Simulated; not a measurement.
# C2H5, Hartree-Fock: a self-consistent calculation at fixed positions

Program: an electronic-structure code (development build), plane waves with its own PAW datasets. The system is an isolated atom, molecule or cluster in a periodic box.

## Input

Lengths are in Å, energies in eV and positions fractional. Keys for the starting density, mixing and convergence are left out.

```yaml
crystal:
  lattice:
    - [9.823948, 0.0, 0.0]
    - [0.0, 10.897402, 0.0]
    - [0.0, 0.0, 11.353818]
  atoms:
    - { symbol: C, position: [0.455652258, 0.527784011, 0.446217801], spin: 1.0 }
    - { symbol: C, position: [0.498044909, 0.47334821, 0.564229891] }
    - { symbol: H, position: [0.473286464, 0.464349521, 0.375590202] }
    - { symbol: H, position: [0.505724238, 0.615264893, 0.435064412] }
    - { symbol: H, position: [0.53564666, 0.384735107, 0.548308853] }
    - { symbol: H, position: [0.417624965, 0.463516165, 0.624409798] }
    - { symbol: H, position: [0.582375035, 0.525215514, 0.601660566] }
kpoints:
  mp_grid: { grid: [1, 1, 1], shift: [0, 0, 0] }
magnetization:
  spin_polarized: true
scf:
  occupations: { method: fermi_dirac, width: 0.0567 }
hamiltonian:
  pseudopotentials: { kind: paw }
  xc: hf
basis:
  ecutwfc: 420
```

## Result

- Free energy: -568.2794 eV per cell, -81.1828 eV per atom (its zero depends on the PAW datasets)
- Valence electrons: 13
- k-points at the start of the run: 1
- Spin: collinear
- Total spin moment of the cell: about 1.0 μB

Electrons near each atom are the smooth valence density's integral over a sphere (radii in Å: C 1.06, H 0.66). The spheres may overlap, only waves up to 11 Å⁻¹ are summed, and the values aren't ionic charges. The spin moments are the program's own, from other spheres that don't overlap.

| Atom | Electrons | Spin moment, μB |
|---|---|---|
| C 1 | 4.26 | 0.19 |
| C 2 | 4.73 | -0.01 |
| H 3 | 0.91 | -0.01 |
| H 4 | 0.91 | -0.01 |
| H 5 | 0.95 | 0.01 |
| H 6 | 0.94 | 0.01 |
| H 7 | 0.90 | 0.01 |

Long-wave Fourier components of the smooth valence density, as its integral over the cell times exp(-iG·r), in electrons:

| h k l | d, Å | Re | Im |
|---|---|---|---|
| 0 0 1 | 11.354 | -11.1 | 0.71 |
| 0 1 0 | 10.897 | -11.9 | -0.23 |
| 1 0 0 | 9.824 | -11.9 | -1.06 |
| 0 1 1 | 7.862 | 11.0 | -0.54 |
| 0 1 -1 | 7.862 | 9.33 | 0.85 |
| 1 0 1 | 7.429 | 9.81 | 0.28 |
| 1 0 -1 | 7.429 | 10.7 | 1.48 |
| 1 1 0 | 7.297 | 11.0 | 1.27 |
| 1 -1 0 | 7.297 | 10.8 | 0.80 |
| 1 1 1 | 6.138 | -9.83 | -0.53 |
| 1 1 -1 | 6.138 | -9.13 | -1.51 |
| 1 -1 1 | 6.138 | -8.03 | -0.02 |
| 1 -1 -1 | 6.138 | -10.4 | -1.39 |
| 0 0 2 | 5.677 | 6.66 | -1.04 |

This state isn't known to be the ground state.
